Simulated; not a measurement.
# Ce4Pd4Pb2, PBE +U: a self-consistent calculation at fixed positions

Program: an electronic-structure code (development build), plane waves with its own PAW datasets. The cell is strained, with displaced atoms. It was generated, and needn't be a real material.

## Input

Lengths are in Å, energies in eV and positions fractional. Keys for the starting density, mixing and convergence are left out.

```yaml
crystal:
  lattice:
    - [7.763888, -0.009762, -0.017985]
    - [-0.009762, 7.714101, -0.032069]
    - [-0.00879, -0.015674, 3.767712]
  atoms:
    - { symbol: Ce, position: [0.179289, 0.683324, 0.493929] }
    - { symbol: Ce, position: [0.328984, 0.179973, 0.499459] }
    - { symbol: Ce, position: [0.821862, 0.320712, 0.49393] }
    - { symbol: Ce, position: [0.676994, 0.825079, 0.514198] }
    - { symbol: Pd, position: [0.369387, 0.871507, 0.999015] }
    - { symbol: Pd, position: [0.129532, 0.37846, 0.98765] }
    - { symbol: Pd, position: [0.621091, 0.126933, 0.982943] }
    - { symbol: Pd, position: [0.878688, 0.62475, 0.006207] }
    - { symbol: Pb, position: [0.005577, 0.000229, 0.000289] }
    - { symbol: Pb, position: [0.503423, 0.493613, 0.995398] }
kpoints:
  mp_grid: { grid: [3, 3, 5], shift: [0.5, 0.0, 0.5] }
magnetization:
  spin_polarized: true
scf:
  occupations: { method: gaussian, width: 0.0701 }
hamiltonian:
  pseudopotentials: { kind: paw }
  xc: pbe
  hubbard:
    projectors: all-electron-ortho-atomic
    sites: [{ species: Pd, l: d, u: 3.62, j: 0.98 }]
basis:
  ecutwfc: 420
```

## Result

- Free energy: -78009.9170 eV per cell, -7800.9917 eV per atom (its zero depends on the PAW datasets)
- Energy extrapolated to zero smearing: -78009.8915 eV per cell
- Valence electrons: 148
- k-points at the start of the run: 23
- Spin: collinear
- Total spin moment of the cell: about 2.7 μB

Electrons near each atom are the smooth valence density's integral over a sphere (radii in Å: Ce 1.40, Pd 1.40, Pb 1.40). The spheres may overlap, only waves up to 11 Å⁻¹ are summed, and the values aren't ionic charges. The spin moments are the program's own, from other spheres that don't overlap.

| Atom | Electrons | Spin moment, μB |
|---|---|---|
| Ce 1 | 9.41 | 0.55 |
| Ce 2 | 9.40 | 0.57 |
| Ce 3 | 9.39 | 0.59 |
| Ce 4 | 9.38 | 0.61 |
| Pd 5 | 17.51 | -0.01 |
| Pd 6 | 17.48 | -0.01 |
| Pd 7 | 17.51 | -0.01 |
| Pd 8 | 17.48 | -0.01 |
| Pb 9 | 12.15 | 0.00 |
| Pb 10 | 12.15 | 0.00 |

Long-wave Fourier components of the smooth valence density, as its integral over the cell times exp(-iG·r), in electrons:

| h k l | d, Å | Re | Im |
|---|---|---|---|
| 1 0 0 | 7.764 | -0.47 | -1.35 |
| 0 1 0 | 7.714 | -0.23 | -0.20 |
| 1 -1 0 | 5.479 | -16.1 | -2.05 |
| 1 1 0 | 5.465 | -14.3 | 1.38 |
| 2 0 0 | 3.882 | 2.65 | -0.73 |
| 0 2 0 | 3.857 | 2.04 | 1.17 |
| 0 0 1 | 3.768 | 47.6 | 2.38 |
| 2 -1 0 | 3.471 | 20.4 | 0.60 |
| 2 1 0 | 3.464 | -20.4 | -1.20 |
| 1 -2 0 | 3.458 | -20.0 | 0.60 |
| 1 2 0 | 3.451 | 22.1 | -0.37 |
| 0 1 -1 | 3.397 | -2.29 | -0.74 |
| 1 0 -1 | 3.396 | 0.66 | 0.18 |
| 1 0 1 | 3.383 | 0.08 | -2.58 |

This state isn't known to be the ground state. An open f shell has many self-consistent states, and a run often ends in a higher one.
